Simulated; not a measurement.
# SnEr3In, PBE: a self-consistent calculation at fixed positions

Program: an electronic-structure code (development build), plane waves with its own PAW datasets. The cell is a known structure type with other elements put in, at an estimated volume. It was generated, and needn't be a real material.

## Input

Lengths are in Å, energies in eV and positions fractional. Keys for the starting density, mixing and convergence are left out.

```yaml
crystal:
  lattice:
    - [5.117665, 0.0, 0.0]
    - [0.0, 5.117665, 0.0]
    - [0.0, 0.0, 5.117665]
  atoms:
    - { symbol: Sn, position: [0.5, 0.5, 0.5] }
    - { symbol: Er, position: [0.5, 0.5, 0.0] }
    - { symbol: Er, position: [0.0, 0.5, 0.5] }
    - { symbol: Er, position: [0.5, 0.0, 0.5] }
    - { symbol: In, position: [0.0, 0.0, 0.0] }
kpoints:
  mp_grid: { grid: [4, 4, 4], shift: [0.5, 0.5, 0.5] }
magnetization:
  spin_polarized: false
scf:
  occupations: { method: fermi_dirac, width: 0.0255 }
  lower_state_search: "off"
hamiltonian:
  pseudopotentials: { kind: paw }
  xc: pbe
basis:
  ecutwfc: 420
```

## Result

- Free energy: -47876.2859 eV per cell, -9575.2572 eV per atom (its zero depends on the PAW datasets)
- Energy extrapolated to zero smearing: -47876.2019 eV per cell
- Valence electrons: 93
- k-points at the start of the run: 4
- Spin: not polarised

Electrons near each atom are the smooth valence density's integral over a sphere (radii in Å: Sn 1.40, Er 1.40, In 1.40). The spheres may overlap, only waves up to 11 Å⁻¹ are summed, and the values aren't ionic charges.

| Atom | Electrons |
|---|---|
| Sn 1 | 13.23 |
| Er 2 | 20.24 |
| Er 3 | 20.24 |
| Er 4 | 20.24 |
| In 5 | 11.37 |

Long-wave Fourier components of the smooth valence density, as its integral over the cell times exp(-iG·r), in electrons:

| h k l | d, Å | Re | Im |
|---|---|---|---|
| 0 0 1 | 5.118 | -19.5 | 0.00 |
| 0 1 0 | 5.118 | -19.5 | 0.00 |
| 1 0 0 | 5.118 | -19.5 | 0.00 |
| 0 1 1 | 3.619 | 2.17 | 0.00 |
| 0 1 -1 | 3.619 | 2.17 | 0.00 |
| 1 0 1 | 3.619 | 2.17 | 0.00 |
| 1 0 -1 | 3.619 | 2.17 | 0.00 |
| 1 1 0 | 3.619 | 2.17 | 0.00 |
| 1 -1 0 | 3.619 | 2.17 | 0.00 |
| 1 1 1 | 2.955 | 42.6 | 0.00 |
| 1 1 -1 | 2.955 | 42.6 | 0.00 |
| 1 -1 1 | 2.955 | 42.6 | 0.00 |
| 1 -1 -1 | 2.955 | 42.6 | 0.00 |
| 0 0 2 | 2.559 | 52.4 | 0.00 |

This state isn't known to be the ground state.
